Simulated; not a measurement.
# Tb3Br3CoHf, PBE: a self-consistent calculation at fixed positions

Program: an electronic-structure code (development build), plane waves with its own PAW datasets. The cell is a crystal's, with a point defect. It was generated, and needn't be a real material.

## Input

Lengths are in Å, energies in eV and positions fractional. Keys for the starting density, mixing and convergence are left out.

```yaml
crystal:
  lattice:
    - [6.020539, 0.217786, 0.315779]
    - [0.217786, 6.112479, 0.035468]
    - [0.315779, 0.035468, 6.015641]
  atoms:
    - { symbol: Tb, position: [0.495398, 0.489117, 0.996048] }
    - { symbol: Tb, position: [0.001556, 0.496775, 0.503562] }
    - { symbol: Tb, position: [0.504033, 0.005378, 0.49726] }
    - { symbol: Br, position: [0.495623, 0.012493, 0.994496] }
    - { symbol: Br, position: [0.002453, 0.49208, 0.002032] }
    - { symbol: Br, position: [0.999602, 0.998772, 0.499377] }
    - { symbol: Co, position: [0.504269, 0.501716, 0.494959] }
    - { symbol: Hf, position: [0.001419, 0.962615, 0.027319] }
kpoints:
  mp_grid: { grid: [3, 3, 3], shift: [0.0, 0.5, 0.5] }
magnetization:
  spin_polarized: false
scf:
  occupations: { method: fermi_dirac }
  lower_state_search: "off"
hamiltonian:
  pseudopotentials: { kind: paw }
  xc: pbe
basis:
  ecutwfc: 420
```

## Result

- Free energy: -59016.4618 eV per cell, -7377.0577 eV per atom (its zero depends on the PAW datasets)
- Energy extrapolated to zero smearing: -59015.1819 eV per cell
- Valence electrons: 121
- k-points at the start of the run: 14
- Spin: not polarised

Electrons near each atom are the smooth valence density's integral over a sphere (radii in Å: Tb 1.40, Br 1.40, Co 1.39, Hf 1.40). The spheres may overlap, only waves up to 11 Å⁻¹ are summed, and the values aren't ionic charges.

| Atom | Electrons |
|---|---|
| Tb 1 | 16.84 |
| Tb 2 | 16.85 |
| Tb 3 | 16.84 |
| Br 4 | 6.14 |
| Br 5 | 6.14 |
| Br 6 | 6.15 |
| Co 7 | 16.31 |
| Hf 8 | 23.74 |

Long-wave Fourier components of the smooth valence density, as its integral over the cell times exp(-iG·r), in electrons:

| h k l | d, Å | Re | Im |
|---|---|---|---|
| 0 1 0 | 6.101 | -4.18 | 2.88 |
| 0 0 1 | 5.991 | -3.92 | -3.86 |
| 1 0 0 | 5.984 | -3.58 | -0.22 |
| 1 0 1 | 4.473 | 16.3 | -4.65 |
| 1 1 0 | 4.432 | 16.0 | 6.49 |
| 0 1 1 | 4.287 | 16.6 | 0.06 |
| 0 1 -1 | 4.261 | 14.8 | 7.54 |
| 1 -1 0 | 4.128 | 15.9 | -5.65 |
| 1 0 -1 | 4.029 | 16.1 | 1.64 |
| 1 1 1 | 3.711 | 34.2 | 1.99 |
| 1 -1 1 | 3.512 | 31.9 | -8.67 |
| 1 1 -1 | 3.432 | 31.7 | 8.71 |
| 1 -1 -1 | 3.297 | 32.5 | -1.74 |
| 0 2 0 | 3.050 | 72.1 | 8.85 |

This state isn't known to be the ground state.
